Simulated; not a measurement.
# Na2Ge2Al, PBE: a self-consistent calculation at fixed positions

Program: an electronic-structure code (development build), plane waves with its own PAW datasets. The cell is a crystal's, with a point defect. It was generated, and needn't be a real material.

## Input

Lengths are in Å, energies in eV and positions fractional. Keys for the starting density, mixing and convergence are left out.

```yaml
crystal:
  lattice:
    - [4.219247, 0.054891, 0.008715]
    - [0.054891, 4.221118, 0.026671]
    - [0.015544, 0.04757, 7.342275]
  atoms:
    - { symbol: Na, position: [0.238178, 0.275988, 0.632036] }
    - { symbol: Na, position: [0.746624, 0.751432, 0.37433] }
    - { symbol: Ge, position: [0.276556, 0.251241, 0.232666] }
    - { symbol: Ge, position: [0.719833, 0.716056, 0.762511] }
    - { symbol: Al, position: [0.73979, 0.234528, 0.025289] }
kpoints:
  mp_grid: { grid: [4, 4, 3], shift: [0.0, 0.5, 0.5] }
magnetization:
  spin_polarized: false
scf:
  occupations: { method: fermi_dirac, width: 0.0554 }
  lower_state_search: "off"
hamiltonian:
  pseudopotentials: { kind: paw }
  xc: pbe
basis:
  ecutwfc: 420
```

## Result

- Free energy: -12099.2878 eV per cell, -2419.8576 eV per atom (its zero depends on the PAW datasets)
- Energy extrapolated to zero smearing: -12099.2688 eV per cell
- Valence electrons: 49
- k-points at the start of the run: 24
- Spin: not polarised

Electrons near each atom are the smooth valence density's integral over a sphere (radii in Å: Na 1.40, Ge 1.40, Al 1.40). The spheres may overlap, only waves up to 11 Å⁻¹ are summed, and the values aren't ionic charges.

| Atom | Electrons |
|---|---|
| Na 1 | 8.30 |
| Na 2 | 8.29 |
| Ge 3 | 12.80 |
| Ge 4 | 12.66 |
| Al 5 | 1.89 |

Long-wave Fourier components of the smooth valence density, as its integral over the cell times exp(-iG·r), in electrons:

| h k l | d, Å | Re | Im |
|---|---|---|---|
| 0 0 1 | 7.342 | -6.80 | -0.10 |
| 0 1 0 | 4.220 | -3.52 | -1.42 |
| 1 0 0 | 4.218 | -3.73 | 1.18 |
| 0 1 1 | 3.679 | -10.3 | -4.62 |
| 0 0 2 | 3.671 | -20.8 | -0.90 |
| 1 0 1 | 3.664 | -11.2 | 0.65 |
| 1 0 -1 | 3.651 | 9.85 | 0.09 |
| 0 1 -1 | 3.639 | 11.5 | 1.59 |
| 1 1 0 | 3.023 | -31.2 | -1.52 |
| 1 -1 0 | 2.945 | 31.5 | 0.00 |
| 1 1 1 | 2.807 | 12.3 | 0.01 |
| 0 1 2 | 2.787 | -14.1 | 1.26 |
| 1 1 -1 | 2.784 | 2.81 | -0.75 |
| 1 0 2 | 2.775 | -12.9 | 0.12 |

This state isn't known to be the ground state.
